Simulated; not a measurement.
# Gd2In2Pd4, PBE: a self-consistent calculation at fixed positions

Program: an electronic-structure code (development build), plane waves with its own PAW datasets. The cell matches entry 1523492 of the Crystallography Open Database, at 0.977 times its volume per atom.

## Input

Lengths are in Å, energies in eV and positions fractional. Keys for the starting density, mixing and convergence are left out.

```yaml
crystal:
  lattice:
    - [3.35173948, 3.35173948, 6.70347895]
    - [-3.35173948, 3.35173948, 0.0]
    - [3.35173948, 3.35173948, 0.0]
  atoms:
    - { symbol: Gd, position: [0.0, 0.5, 0.5], spin: 7.0 }
    - { symbol: Gd, position: [0.5, 0.0, 0.5], spin: -7.0 }
    - { symbol: In, position: [0.0, 0.0, 0.0] }
    - { symbol: In, position: [0.5, 0.5, 0.0] }
    - { symbol: Pd, position: [0.25, 0.0, 0.25], spin: 1.0 }
    - { symbol: Pd, position: [0.75, 0.5, 0.25], spin: -1.0 }
    - { symbol: Pd, position: [0.25, 0.5, 0.75], spin: 1.0 }
    - { symbol: Pd, position: [0.75, 0.0, 0.75], spin: -1.0 }
kpoints:
  mp_grid: { grid: [3, 4, 5], shift: [0.0, 0.5, 0.5] }
magnetization:
  spin_polarized: true
scf:
  occupations: { method: fermi_dirac }
  lower_state_search: "off"
hamiltonian:
  pseudopotentials: { kind: paw }
  xc: pbe
basis:
  ecutwfc: 420
```

## Result

- Free energy: -57757.6243 eV per cell, -7219.7030 eV per atom (its zero depends on the PAW datasets)
- Energy extrapolated to zero smearing: -57757.5563 eV per cell
- Valence electrons: 134
- k-points at the start of the run: 16
- Spin: collinear
- Total spin moment of the cell: about 0.0 μB

Electrons near each atom are the smooth valence density's integral over a sphere (radii in Å: Gd 1.40, In 1.40, Pd 1.40). The spheres may overlap, only waves up to 11 Å⁻¹ are summed, and the values aren't ionic charges. The spin moments are the program's own, from other spheres that don't overlap.

| Atom | Electrons | Spin moment, μB |
|---|---|---|
| Gd 1 | 15.86 | 6.96 |
| Gd 2 | 15.86 | -6.96 |
| In 3 | 11.57 | -0.01 |
| In 4 | 11.57 | 0.01 |
| Pd 5 | 17.35 | 0.00 |
| Pd 6 | 17.35 | 0.00 |
| Pd 7 | 17.35 | 0.00 |
| Pd 8 | 17.35 | 0.00 |

Long-wave Fourier components of the smooth valence density, as its integral over the cell times exp(-iG·r), in electrons:

| h k l | d, Å | Re | Im |
|---|---|---|---|
| 1 -1 0 | 3.870 | -6.82 | 0.00 |
| 1 1 0 | 3.870 | -6.82 | 0.00 |
| 2 0 1 | 3.870 | -6.82 | 0.00 |
| 0 0 1 | 3.870 | -6.82 | 0.00 |
| 1 1 1 | 3.352 | -11.3 | 0.00 |
| 1 -1 1 | 3.352 | -11.3 | 0.00 |
| 2 0 0 | 3.352 | -11.3 | 0.00 |
| 0 2 0 | 2.370 | 65.2 | 0.00 |
| 2 0 2 | 2.370 | 65.2 | 0.00 |
| 1 -1 -1 | 2.370 | 65.2 | 0.00 |
| 3 1 1 | 2.370 | 65.2 | 0.00 |
| 1 1 -1 | 2.370 | 65.2 | 0.00 |
| 3 -1 1 | 2.370 | 65.2 | 0.00 |
| 0 2 1 | 2.021 | -3.59 | 0.00 |

This state isn't known to be the ground state.
